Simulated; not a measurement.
# Fe6Bi2Te6, r2SCAN: a self-consistent calculation at fixed positions

Program: an electronic-structure code (development build), plane waves with its own PAW datasets. The cell is a known structure type with other elements put in, at an estimated volume. It was generated, and needn't be a real material.

## Input

Lengths are in Å, energies in eV and positions fractional. Keys for the starting density, mixing and convergence are left out.

```yaml
crystal:
  lattice:
    - [9.389125, 0.0, 0.0]
    - [-4.694562, 8.131223, 0.0]
    - [0.0, 0.0, 4.240671]
  atoms:
    - { symbol: Fe, position: [0.1701, 0.1493, 0.25] }
    - { symbol: Fe, position: [0.0208, 0.1701, 0.75] }
    - { symbol: Fe, position: [0.8507, 0.0208, 0.25] }
    - { symbol: Fe, position: [0.8299, 0.8507, 0.75] }
    - { symbol: Fe, position: [0.9792, 0.8299, 0.25] }
    - { symbol: Fe, position: [0.1493, 0.9792, 0.75] }
    - { symbol: Bi, position: [0.6667, 0.3333, 0.25] }
    - { symbol: Bi, position: [0.3334, 0.6667, 0.75] }
    - { symbol: Te, position: [0.0462, 0.357, 0.25] }
    - { symbol: Te, position: [0.6892, 0.0462, 0.75] }
    - { symbol: Te, position: [0.643, 0.6892, 0.25] }
    - { symbol: Te, position: [0.9538, 0.643, 0.75] }
    - { symbol: Te, position: [0.3108, 0.9538, 0.25] }
    - { symbol: Te, position: [0.357, 0.3108, 0.75] }
kpoints:
  mp_grid: { grid: [3, 3, 4], shift: [0.0, 0.0, 0.5] }
magnetization:
  spin_polarized: false
scf:
  occupations: { method: fermi_dirac, width: 0.0115 }
  lower_state_search: "off"
hamiltonian:
  pseudopotentials: { kind: paw }
  xc: r2scan
basis:
  ecutwfc: 500
```

## Result

- Free energy: -93699.6880 eV per cell, -6692.8349 eV per atom (its zero depends on the PAW datasets)
- Energy extrapolated to zero smearing: -93699.6834 eV per cell
- Valence electrons: 222
- k-points at the start of the run: 10
- Spin: not polarised

Electrons near each atom are the smooth valence density's integral over a sphere (radii in Å: Fe 1.40, Bi 1.40, Te 1.40). The spheres may overlap, only waves up to 11 Å⁻¹ are summed, and the values aren't ionic charges.

| Atom | Electrons |
|---|---|
| Fe 1 | 15.76 |
| Fe 2 | 15.76 |
| Fe 3 | 15.76 |
| Fe 4 | 15.76 |
| Fe 5 | 15.76 |
| Fe 6 | 15.76 |
| Bi 7 | 12.64 |
| Bi 8 | 12.64 |
| Te 9 | 14.08 |
| Te 10 | 14.08 |
| Te 11 | 14.08 |
| Te 12 | 14.08 |
| Te 13 | 14.08 |
| Te 14 | 14.08 |

Long-wave Fourier components of the smooth valence density, as its integral over the cell times exp(-iG·r), in electrons:

| h k l | d, Å | Re | Im |
|---|---|---|---|
| 0 1 0 | 8.131 | 48.1 | 0.00 |
| 1 0 0 | 8.131 | 48.1 | 0.00 |
| 1 -1 0 | 8.131 | 48.1 | 0.00 |
| 1 1 0 | 4.695 | 4.62 | -0.01 |
| 1 -2 0 | 4.695 | 4.62 | -0.01 |
| 2 -1 0 | 4.695 | 4.62 | -0.01 |
| 0 2 0 | 4.066 | -9.29 | 0.00 |
| 2 0 0 | 4.066 | -9.28 | 0.01 |
| 2 -2 0 | 4.066 | -9.28 | 0.01 |
| 0 1 1 | 3.760 | -8.62 | 0.00 |
| 0 1 -1 | 3.760 | 8.62 | 0.00 |
| 1 0 1 | 3.760 | 8.62 | -0.01 |
| 1 0 -1 | 3.760 | -8.62 | 0.01 |
| 1 -1 1 | 3.760 | -8.62 | 0.01 |

This state isn't known to be the ground state.
